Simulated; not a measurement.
# AuCl2, r2SCAN: a self-consistent calculation at fixed positions

Program: an electronic-structure code (development build), plane waves with its own PAW datasets. The cell is a known structure type with other elements put in, at an estimated volume. It was generated, and needn't be a real material.

## Input

Lengths are in Å, energies in eV and positions fractional. Keys for the starting density, mixing and convergence are left out.

```yaml
crystal:
  lattice:
    - [0.0, 3.43504, 0.0]
    - [3.593701, -1.71752, 0.0]
    - [0.191715, 1.71752, -6.011825]
  atoms:
    - { symbol: Au, position: [0.0, 0.0, 0.0] }
    - { symbol: Cl, position: [0.5048, 0.7802, 0.7706] }
    - { symbol: Cl, position: [0.4952, 0.2198, 0.2294] }
kpoints:
  mp_grid: { grid: [6, 5, 3], shift: [0.0, 0.0, 0.0] }
magnetization:
  spin_polarized: false
scf:
  occupations: { method: methfessel_paxton, width: 0.1612 }
  lower_state_search: "off"
hamiltonian:
  pseudopotentials: { kind: paw }
  xc: r2scan
basis:
  ecutwfc: 500
```

## Result

- Free energy: -15331.2132 eV per cell, -5110.4044 eV per atom (its zero depends on the PAW datasets)
- Energy extrapolated to zero smearing: -15331.2119 eV per cell
- Valence electrons: 33
- k-points at the start of the run: 46
- Spin: not polarised

Electrons near each atom are the smooth valence density's integral over a sphere (radii in Å: Au 1.40, Cl 1.28). The spheres may overlap, only waves up to 11 Å⁻¹ are summed, and the values aren't ionic charges.

| Atom | Electrons |
|---|---|
| Au 1 | 17.97 |
| Cl 2 | 6.30 |
| Cl 3 | 6.30 |

Long-wave Fourier components of the smooth valence density, as the integral over the cell of the density times exp(-iG·r), in electrons:

| h k l | d, Å | Re | Im |
|---|---|---|---|
| 0 0 1 | 6.012 | 18.0 | 0.00 |
| 0 1 0 | 3.592 | 14.9 | 0.00 |
| 0 1 1 | 3.128 | 5.16 | 0.00 |
| 0 1 -1 | 3.041 | 18.7 | 0.00 |
| 1 0 1 | 3.011 | 10.6 | 0.00 |
| 1 -1 0 | 3.011 | 10.6 | 0.00 |
| 0 0 2 | 3.006 | 5.04 | 0.00 |
| 1 0 0 | 2.991 | 4.75 | 0.00 |
| 1 -1 1 | 2.991 | 4.75 | 0.00 |
| 1 0 2 | 2.468 | 14.4 | 0.00 |
| 1 -1 -1 | 2.468 | 14.4 | 0.00 |
| 1 0 -1 | 2.435 | 8.94 | 0.00 |
| 1 -1 2 | 2.435 | 8.94 | 0.00 |
| 0 1 2 | 2.342 | 7.04 | 0.00 |

This state isn't known to be the ground state.
